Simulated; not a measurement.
# Cu4Se8, a composed functional: a self-consistent calculation at fixed positions

Program: an electronic-structure code (development build), plane waves with its own PAW datasets. The cell is a slab in vacuum. It was generated, and needn't be a real material.

## Input

Lengths are in Å, energies in eV and positions fractional. Keys for the starting density, mixing and convergence are left out.

```yaml
crystal:
  lattice:
    - [3.854452, 0.0, 0.0]
    - [0.005012, 5.116861, 0.0]
    - [0.0, 0.0, 22.770646]
  atoms:
    - { symbol: Cu, position: [0.080576, 0.993738, 0.21927] }
    - { symbol: Cu, position: [0.016521, 0.025412, 0.491245] }
    - { symbol: Cu, position: [0.52228, 0.46012, 0.075763] }
    - { symbol: Cu, position: [0.50155, 0.472324, 0.344566] }
    - { symbol: Se, position: [0.949533, 0.201537, 0.023306] }
    - { symbol: Se, position: [0.050572, 0.196729, 0.307779] }
    - { symbol: Se, position: [0.950772, 0.883856, 0.084743] }
    - { symbol: Se, position: [0.02199, 0.773167, 0.384282] }
    - { symbol: Se, position: [0.591906, 0.713934, 0.238945] }
    - { symbol: Se, position: [0.486306, 0.711346, 0.507859] }
    - { symbol: Se, position: [0.567444, 0.292365, 0.16763] }
    - { symbol: Se, position: [0.516989, 0.287561, 0.453513] }
kpoints:
  mp_grid: { grid: [5, 4, 1], shift: [0.5, 0.0, 0.0] }
magnetization:
  spin_polarized: false
scf:
  occupations: { method: fermi_dirac }
  lower_state_search: "off"
hamiltonian:
  pseudopotentials: { kind: paw }
  xc: { exchange: r2scan, correlation: pbesol }
basis:
  ecutwfc: 500
```

## Result

- Free energy: -70414.3143 eV per cell, -5867.8595 eV per atom (its zero depends on the PAW datasets)
- Energy extrapolated to zero smearing: -70414.1787 eV per cell
- Valence electrons: 204
- k-points at the start of the run: 11
- Spin: not polarised

Electrons near each atom are the smooth valence density's integral over a sphere (radii in Å: Cu 1.40, Se 1.40). The spheres may overlap, only waves up to 11 Å⁻¹ are summed, and the values aren't ionic charges.

| Atom | Electrons |
|---|---|
| Cu 1 | 18.56 |
| Cu 2 | 18.38 |
| Cu 3 | 18.38 |
| Cu 4 | 18.41 |
| Se 5 | 15.16 |
| Se 6 | 14.99 |
| Se 7 | 15.12 |
| Se 8 | 14.81 |
| Se 9 | 14.91 |
| Se 10 | 14.93 |
| Se 11 | 14.95 |
| Se 12 | 14.97 |

Long-wave Fourier components of the smooth valence density, as its integral over the cell times exp(-iG·r), in electrons:

| h k l | d, Å | Re | Im |
|---|---|---|---|
| 0 0 1 | 22.771 | -19.2 | -113 |
| 0 0 2 | 11.385 | 22.7 | -3.66 |
| 0 0 3 | 7.590 | -14.9 | -30.4 |
| 0 0 4 | 5.693 | 29.6 | -16.6 |
| 0 1 0 | 5.117 | 8.19 | -12.4 |
| 0 1 1 | 4.992 | -11.5 | -16.6 |
| 0 1 -1 | 4.992 | 2.26 | -15.6 |
| 0 1 2 | 4.667 | 0.62 | -15.1 |
| 0 1 -2 | 4.667 | 3.91 | 3.75 |
| 0 0 5 | 4.554 | -23.2 | -25.7 |
| 0 1 3 | 4.243 | -35.6 | 7.70 |
| 0 1 -3 | 4.243 | -16.1 | -28.8 |
| 1 0 0 | 3.854 | -0.71 | 7.18 |
| 0 1 4 | 3.805 | 36.1 | 19.1 |

This state isn't known to be the ground state.
